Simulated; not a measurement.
# CuF, r2SCAN: a self-consistent calculation at fixed positions

Program: an electronic-structure code (development build), plane waves with its own PAW datasets. The cell is a known structure type with other elements put in, at an estimated volume. It was generated, and needn't be a real material.

## Input

Lengths are in Å, energies in eV and positions fractional. Keys for the starting density, mixing and convergence are left out.

```yaml
crystal:
  lattice:
    - [0.0, 2.10303209, 2.10303209]
    - [2.10303209, 0.0, 2.10303209]
    - [2.10303209, 2.10303209, 0.0]
  atoms:
    - { symbol: Cu, position: [0.0, 0.0, 0.0] }
    - { symbol: F, position: [0.5, 0.5, 0.5] }
kpoints:
  mp_grid: { grid: [7, 7, 7], shift: [0.0, 0.0, 0.0] }
magnetization:
  spin_polarized: false
scf:
  occupations: { method: fermi_dirac }
  lower_state_search: "off"
hamiltonian:
  pseudopotentials: { kind: paw }
  xc: r2scan
basis:
  ecutwfc: 500
```

## Result

- Free energy: -7439.6767 eV per cell, -3719.8383 eV per atom (its zero depends on the PAW datasets)
- Energy extrapolated to zero smearing: -7439.6643 eV per cell
- Valence electrons: 26
- k-points at the start of the run: 20
- Spin: not polarised

Electrons near each atom are the smooth valence density's integral over a sphere (radii in Å: Cu 1.40, F 0.96). The spheres may overlap, only waves up to 11 Å⁻¹ are summed, and the values aren't ionic charges.

| Atom | Electrons |
|---|---|
| Cu 1 | 18.69 |
| F 2 | 6.79 |

Long-wave Fourier components of the smooth valence density, as the integral over the cell of the density times exp(-iG·r), in electrons:

| h k l | d, Å | Re | Im |
|---|---|---|---|
| 0 0 1 | 2.428 | 8.43 | 0.00 |
| 0 1 0 | 2.428 | 8.43 | 0.00 |
| 1 0 0 | 2.428 | 8.43 | 0.00 |
| 1 1 1 | 2.428 | 8.43 | 0.00 |
| 0 1 1 | 2.103 | 16.2 | 0.00 |
| 1 0 1 | 2.103 | 16.2 | 0.00 |
| 1 1 0 | 2.103 | 16.2 | 0.00 |
| 0 1 -1 | 1.487 | 11.3 | 0.00 |
| 1 0 -1 | 1.487 | 11.3 | 0.00 |
| 1 1 2 | 1.487 | 11.3 | 0.00 |
| 1 2 1 | 1.487 | 11.3 | 0.00 |
| 1 -1 0 | 1.487 | 11.3 | 0.00 |
| 2 1 1 | 1.487 | 11.3 | 0.00 |
| 0 1 2 | 1.268 | 5.07 | 0.00 |

This state isn't known to be the ground state.
